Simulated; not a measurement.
# Cm2Si4, r2SCAN: a self-consistent calculation at fixed positions

Program: an electronic-structure code (development build), plane waves with its own PAW datasets. The cell is strained, with displaced atoms. It was generated, and needn't be a real material.

## Input

Lengths are in Å, energies in eV and positions fractional. Keys for the starting density, mixing and convergence are left out.

```yaml
crystal:
  lattice:
    - [-0.010094, 4.010001, -0.035459]
    - [4.049127, -0.010094, -0.014154]
    - [2.044017, 2.061333, -6.884098]
  atoms:
    - { symbol: Cm, position: [0.024922, 0.999509, 0.007985], spin: 7.0 }
    - { symbol: Cm, position: [0.752599, 0.251935, 0.517916], spin: 7.0 }
    - { symbol: Si, position: [0.421918, 0.45137, 0.152063] }
    - { symbol: Si, position: [0.170511, 0.6687, 0.669658] }
    - { symbol: Si, position: [0.306248, 0.856432, 0.357626] }
    - { symbol: Si, position: [0.58787, 0.58525, 0.8284] }
kpoints:
  mp_grid: { grid: [5, 5, 3], shift: [0.5, 0.0, 0.5] }
magnetization:
  spin_polarized: true
scf:
  occupations: { method: gaussian, width: 0.0243 }
hamiltonian:
  pseudopotentials: { kind: paw }
  xc: r2scan
basis:
  ecutwfc: 500
```

## Result

- Free energy: -34957.6392 eV per cell, -5826.2732 eV per atom (its zero depends on the PAW datasets)
- Energy extrapolated to zero smearing: -34957.6386 eV per cell
- Valence electrons: 52
- k-points at the start of the run: 38
- Spin: collinear
- Total spin moment of the cell: about 13.0 μB

Electrons near each atom are the smooth valence density's integral over a sphere (radii in Å: Cm 1.40, Si 1.40). The spheres may overlap, only waves up to 11 Å⁻¹ are summed, and the values aren't ionic charges. The spin moments are the program's own, from other spheres that don't overlap.

| Atom | Electrons | Spin moment, μB |
|---|---|---|
| Cm 1 | 15.45 | 6.58 |
| Cm 2 | 15.47 | 6.58 |
| Si 3 | 3.67 | -0.08 |
| Si 4 | 3.95 | -0.07 |
| Si 5 | 3.72 | -0.07 |
| Si 6 | 3.90 | -0.08 |

Long-wave Fourier components of the smooth valence density, as its integral over the cell times exp(-iG·r), in electrons:

| h k l | d, Å | Re | Im |
|---|---|---|---|
| 0 0 1 | 6.858 | -0.12 | 1.49 |
| 0 1 1 | 3.891 | 9.70 | 7.99 |
| 0 1 0 | 3.876 | 8.59 | -8.33 |
| 1 0 1 | 3.867 | 6.85 | -11.2 |
| 1 0 0 | 3.830 | 8.94 | 6.72 |
| 0 0 2 | 3.429 | 18.9 | -3.51 |
| 0 1 2 | 3.042 | 7.56 | -9.82 |
| 1 0 2 | 3.042 | 11.5 | 6.77 |
| 0 1 -1 | 3.021 | 8.27 | 10.1 |
| 1 0 -1 | 2.988 | 10.2 | -10.0 |
| 1 -1 0 | 2.856 | -0.09 | -1.54 |
| 1 1 1 | 2.842 | -0.11 | -0.54 |
| 1 -1 1 | 2.644 | 17.7 | -2.51 |
| 1 1 2 | 2.642 | 17.4 | -4.29 |

This state isn't known to be the ground state. An open f shell has many self-consistent states, and a run often ends in a higher one.
